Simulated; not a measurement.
# Gd2Ga4, PBE +U: a self-consistent calculation at fixed positions

Program: an electronic-structure code (development build), plane waves with its own PAW datasets. The cell is strained, with displaced atoms. It was generated, and needn't be a real material.

## Input

Lengths are in Å, energies in eV and positions fractional. Keys for the starting density, mixing and convergence are left out.

```yaml
crystal:
  lattice:
    - [4.321452, -0.019858, -0.004991]
    - [-2.177924, 3.595108, -0.048568]
    - [-0.009779, -0.115525, 8.03201]
  atoms:
    - { symbol: Gd, position: [0.015057, 0.051105, 0.014889] }
    - { symbol: Gd, position: [0.955017, 0.007978, 0.503892] }
    - { symbol: Ga, position: [0.287772, 0.625072, 0.265882] }
    - { symbol: Ga, position: [0.405326, 0.711668, 0.747723] }
    - { symbol: Ga, position: [0.599, 0.296975, 0.224439] }
    - { symbol: Ga, position: [0.720152, 0.42079, 0.740961] }
kpoints:
  mp_grid: { grid: [5, 5, 3], shift: [0.5, 0.5, 0.5] }
magnetization:
  spin_polarized: true
scf:
  occupations: { method: methfessel_paxton, width: 0.2687 }
hamiltonian:
  pseudopotentials: { kind: paw }
  xc: pbe
  hubbard:
    projectors: all-electron-ortho-atomic
    sites: [{ species: Gd, l: f, u_eff: 2.9 }]
basis:
  ecutwfc: 420
```

## Result

- Free energy: -33799.1808 eV per cell, -5633.1968 eV per atom (its zero depends on the PAW datasets)
- Energy extrapolated to zero smearing: -33799.1807 eV per cell
- Valence electrons: 88
- k-points at the start of the run: 38
- Spin: collinear
- Total spin moment of the cell: about 14.7 μB

Electrons near each atom are the smooth valence density's integral over a sphere (radii in Å: Gd 1.40, Ga 1.40). The spheres may overlap, only waves up to 11 Å⁻¹ are summed, and the values aren't ionic charges. The spin moments are the program's own, from other spheres that don't overlap.

| Atom | Electrons | Spin moment, μB |
|---|---|---|
| Gd 1 | 15.73 | 7.05 |
| Gd 2 | 15.72 | 7.08 |
| Ga 3 | 12.32 | -0.01 |
| Ga 4 | 12.32 | -0.01 |
| Ga 5 | 12.33 | -0.01 |
| Ga 6 | 12.32 | -0.01 |

Long-wave Fourier components of the smooth valence density, as its integral over the cell times exp(-iG·r), in electrons:

| h k l | d, Å | Re | Im |
|---|---|---|---|
| 0 0 1 | 8.030 | -0.20 | -0.93 |
| 0 0 2 | 4.015 | -15.4 | -5.76 |
| 1 -1 0 | 3.716 | 8.23 | 5.65 |
| 1 0 0 | 3.685 | 2.83 | 2.57 |
| 0 1 0 | 3.584 | 2.04 | -1.92 |
| 1 -1 1 | 3.389 | -0.04 | -2.09 |
| 1 0 -1 | 3.371 | 7.64 | -2.29 |
| 1 -1 -1 | 3.357 | 1.07 | -4.11 |
| 1 0 1 | 3.328 | -8.54 | -3.42 |
| 0 1 -1 | 3.308 | 7.57 | -3.09 |
| 0 1 1 | 3.238 | -7.20 | -6.85 |
| 1 -1 2 | 2.745 | 26.5 | 4.00 |
| 1 0 -2 | 2.738 | 31.7 | 1.61 |
| 0 1 -2 | 2.712 | 40.6 | -4.18 |

This state isn't known to be the ground state.
